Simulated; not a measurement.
# Cu10Pb6, PBE: a self-consistent calculation at fixed positions

Program: an electronic-structure code (development build), plane waves with its own PAW datasets. The cell is a known structure type with other elements put in, then strained and with its atoms displaced. It was generated, and needn't be a real material.

## Input

Lengths are in Å, energies in eV and positions fractional. Keys for the starting density, mixing and convergence are left out.

```yaml
crystal:
  lattice:
    - [7.823577, 0.039339, -0.020924]
    - [-3.87772, 6.850515, 0.031278]
    - [-0.015352, 0.017635, 5.834886]
  atoms:
    - { symbol: Cu, position: [0.342953, 0.661003, 0.023692] }
    - { symbol: Cu, position: [0.69609, 0.318183, 0.486677] }
    - { symbol: Cu, position: [0.666036, 0.311392, 0.978549] }
    - { symbol: Cu, position: [0.287271, 0.65908, 0.524859] }
    - { symbol: Cu, position: [0.240623, 0.984536, 0.198984] }
    - { symbol: Cu, position: [0.244049, 0.25796, 0.746743] }
    - { symbol: Cu, position: [0.013954, 0.257146, 0.233157] }
    - { symbol: Cu, position: [0.718997, 0.959559, 0.74859] }
    - { symbol: Cu, position: [0.763403, 0.805618, 0.27916] }
    - { symbol: Cu, position: [0.013291, 0.788409, 0.757124] }
    - { symbol: Pb, position: [0.593312, 0.013199, 0.275342] }
    - { symbol: Pb, position: [0.608424, 0.601791, 0.740521] }
    - { symbol: Pb, position: [0.988876, 0.600845, 0.274387] }
    - { symbol: Pb, position: [0.381064, 0.947646, 0.739581] }
    - { symbol: Pb, position: [0.424926, 0.407873, 0.235121] }
    - { symbol: Pb, position: [0.985428, 0.363012, 0.745821] }
kpoints:
  mp_grid: { grid: [3, 3, 3], shift: [0.5, 0.5, 0.0] }
magnetization:
  spin_polarized: false
scf:
  occupations: { method: fermi_dirac }
  lower_state_search: "off"
hamiltonian:
  pseudopotentials: { kind: paw }
  xc: pbe
basis:
  ecutwfc: 420
```

## Result

- Free energy: -137681.2231 eV per cell, -8605.0764 eV per atom (its zero depends on the PAW datasets)
- Energy extrapolated to zero smearing: -137681.1209 eV per cell
- Valence electrons: 274
- k-points at the start of the run: 14
- Spin: not polarised

Electrons near each atom are the smooth valence density's integral over a sphere (radii in Å: Cu 1.40, Pb 1.40). The spheres may overlap, only waves up to 11 Å⁻¹ are summed, and the values aren't ionic charges.

| Atom | Electrons |
|---|---|
| Cu 1 | 18.40 |
| Cu 2 | 18.60 |
| Cu 3 | 18.36 |
| Cu 4 | 18.59 |
| Cu 5 | 18.24 |
| Cu 6 | 18.23 |
| Cu 7 | 18.19 |
| Cu 8 | 18.40 |
| Cu 9 | 18.24 |
| Cu 10 | 18.29 |
| Pb 11 | 12.23 |
| Pb 12 | 12.11 |
| Pb 13 | 12.15 |
| Pb 14 | 12.30 |
| Pb 15 | 12.08 |
| Pb 16 | 12.20 |

Long-wave Fourier components of the smooth valence density, as its integral over the cell times exp(-iG·r), in electrons:

| h k l | d, Å | Re | Im |
|---|---|---|---|
| 0 1 0 | 6.870 | -3.48 | 3.55 |
| 1 0 0 | 6.828 | -8.58 | -0.87 |
| 1 -1 0 | 6.769 | -20.0 | 8.75 |
| 0 0 1 | 5.835 | 0.12 | 2.57 |
| 0 1 1 | 4.461 | -0.82 | -5.11 |
| 1 0 -1 | 4.439 | -7.74 | -6.24 |
| 1 -1 -1 | 4.436 | 7.58 | -6.47 |
| 0 1 -1 | 4.434 | 8.53 | -4.53 |
| 1 0 1 | 4.432 | -3.98 | -11.3 |
| 1 -1 1 | 4.403 | 6.20 | -0.28 |
| 1 1 0 | 3.970 | 12.8 | 4.54 |
| 1 -2 0 | 3.935 | 9.75 | -9.92 |
| 2 -1 0 | 3.912 | 8.64 | -3.90 |
| 0 2 0 | 3.435 | -39.5 | 28.8 |

This state isn't known to be the ground state.
